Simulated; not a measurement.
# GeLuPd2, a composed functional: a self-consistent calculation at fixed positions

Program: an electronic-structure code (development build), plane waves with its own PAW datasets. The cell is a known structure type with other elements put in, then strained and with its atoms displaced. It was generated, and needn't be a real material.

## Input

Lengths are in Å, energies in eV and positions fractional. Keys for the starting density, mixing and convergence are left out.

```yaml
crystal:
  lattice:
    - [0.008415, 3.257675, 3.251823]
    - [3.264531, -0.00251, 3.262748]
    - [3.255769, 3.259838, 0.006252]
  atoms:
    - { symbol: Ge, position: [0.484947, 0.431659, 0.563995] }
    - { symbol: Lu, position: [0.971349, 0.051659, 0.989088] }
    - { symbol: Pd, position: [0.285218, 0.260959, 0.256007] }
    - { symbol: Pd, position: [0.779098, 0.73729, 0.736732] }
kpoints:
  mp_grid: { grid: [5, 5, 5], shift: [0.5, 0.5, 0.5] }
magnetization:
  spin_polarized: false
scf:
  occupations: { method: fermi_dirac, width: 0.0126 }
  lower_state_search: "off"
hamiltonian:
  pseudopotentials: { kind: paw }
  xc: { exchange: { b88: 0.56, slater: 0.44 }, correlation: pbe }
basis:
  ecutwfc: 420
```

## Result

- Free energy: -32669.9512 eV per cell, -8167.4878 eV per atom (its zero depends on the PAW datasets)
- Energy extrapolated to zero smearing: -32669.9506 eV per cell
- Valence electrons: 75
- k-points at the start of the run: 63
- Spin: not polarised

Electrons near each atom are the smooth valence density's integral over a sphere (radii in Å: Ge 1.40, Lu 1.40, Pd 1.40). The spheres may overlap, only waves up to 11 Å⁻¹ are summed, and the values aren't ionic charges.

| Atom | Electrons |
|---|---|
| Ge 1 | 12.88 |
| Lu 2 | 23.10 |
| Pd 3 | 17.45 |
| Pd 4 | 17.42 |

Long-wave Fourier components of the smooth valence density, as its integral over the cell times exp(-iG·r), in electrons:

| h k l | d, Å | Re | Im |
|---|---|---|---|
| 0 1 0 | 3.769 | 6.42 | -10.7 |
| 1 1 1 | 3.765 | 12.6 | -3.49 |
| 0 0 1 | 3.756 | 7.64 | 5.51 |
| 1 0 0 | 3.752 | 7.67 | 2.56 |
| 1 0 1 | 3.260 | 2.75 | 5.82 |
| 0 1 1 | 3.256 | 2.96 | -5.00 |
| 1 1 0 | 3.254 | 2.35 | 7.30 |
| 1 2 1 | 2.308 | 37.3 | -4.27 |
| 0 1 -1 | 2.305 | 36.5 | 0.20 |
| 1 -1 0 | 2.304 | 37.6 | 0.53 |
| 1 1 2 | 2.304 | 39.3 | -4.98 |
| 2 1 1 | 2.301 | 38.4 | -3.27 |
| 1 0 -1 | 2.296 | 38.5 | 1.43 |
| 1 -1 1 | 1.967 | 4.95 | 11.5 |

This state isn't known to be the ground state.
